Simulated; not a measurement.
# Re2Al2O2C2, PBE: a self-consistent calculation at fixed positions

Program: an electronic-structure code (development build), plane waves with its own PAW datasets. The cell is a known structure type with other elements put in, at an estimated volume. It was generated, and needn't be a real material.

## Input

Lengths are in Å, energies in eV and positions fractional. Keys for the starting density, mixing and convergence are left out.

```yaml
crystal:
  lattice:
    - [1.571423, 2.721779, 0.0]
    - [-1.571423, 2.721779, 0.0]
    - [0.0, -1.81452, 9.678212]
  atoms:
    - { symbol: Re, position: [0.0, 0.0, 0.0], spin: 2, spin_axis: [0.74583, 0.32995, 0.57868] }
    - { symbol: Re, position: [0.5, 0.5, 0.5], spin: 2, spin_axis: [-0.4278, 0.89463, -0.12892] }
    - { symbol: Al, position: [0.73919, 0.73919, 0.21757] }
    - { symbol: Al, position: [0.26081, 0.26081, 0.78243] }
    - { symbol: O, position: [0.19972, 0.19972, 0.59916] }
    - { symbol: O, position: [0.80028, 0.80028, 0.40084] }
    - { symbol: C, position: [0.61816, 0.61816, 0.85448] }
    - { symbol: C, position: [0.38184, 0.38184, 0.14552] }
kpoints:
  mp_grid: { grid: [7, 7, 2], shift: [0.5, 0.5, 0.5] }
magnetization:
  noncollinear: true
  spin_orbit: false
scf:
  occupations: { method: fermi_dirac }
hamiltonian:
  pseudopotentials: { kind: paw }
  xc: pbe
basis:
  ecutwfc: 420
```

## Result

- Free energy: -24444.0727 eV per cell, -3055.5091 eV per atom (its zero depends on the PAW datasets)
- Energy extrapolated to zero smearing: -24444.0186 eV per cell
- Valence electrons: 56
- k-points at the start of the run: 28
- Spin: spinor wavefunctions
- Total spin moment of the cell: about (-0.7, 1.6, -0.2) μB

Electrons near each atom are the smooth valence density's integral over a sphere (radii in Å: Re 1.40, Al 1.40, O 0.95, C 1.06). The spheres may overlap, only waves up to 11 Å⁻¹ are summed, and the values aren't ionic charges. The spin moments are the program's own, under a smooth weight round each atom that overlaps its neighbours', so an atom can show some of a neighbour's spin and they needn't add up to the total.

| Atom | Electrons | Spin moment (x, y, z), μB |
|---|---|---|
| Re 1 | 13.77 | -0.01, 0.01, 0.00 |
| Re 2 | 14.17 | -0.48, 1.06, -0.14 |
| Al 3 | 3.63 | -0.01, 0.01, 0.00 |
| Al 4 | 3.63 | -0.01, 0.01, 0.00 |
| O 5 | 5.91 | -0.12, 0.27, -0.03 |
| O 6 | 5.91 | -0.12, 0.27, -0.03 |
| C 7 | 4.12 | 0.00, 0.01, 0.00 |
| C 8 | 4.12 | 0.00, 0.01, 0.00 |

Long-wave Fourier components of the smooth valence density, as its integral over the cell times exp(-iG·r), in electrons:

| h k l | d, Å | Re | Im |
|---|---|---|---|
| 0 0 1 | 9.678 | -3.70 | 0.00 |
| 0 0 2 | 4.839 | 22.0 | 0.00 |
| 0 0 3 | 3.226 | -3.07 | 0.00 |
| 0 1 0 | 2.710 | -0.94 | 0.00 |
| 1 0 0 | 2.710 | -0.94 | 0.00 |
| 1 1 -1 | 2.710 | -0.94 | 0.00 |
| 0 1 -1 | 2.675 | 7.70 | 0.00 |
| 1 0 -1 | 2.675 | 7.70 | 0.00 |
| 1 1 0 | 2.675 | 7.69 | 0.00 |
| 0 1 1 | 2.549 | 12.4 | 0.00 |
| 1 0 1 | 2.549 | 12.4 | 0.00 |
| 1 1 -2 | 2.549 | 12.4 | 0.00 |
| 0 1 -2 | 2.465 | 10.8 | 0.00 |
| 1 0 -2 | 2.465 | 10.8 | 0.00 |

This state isn't known to be the ground state.
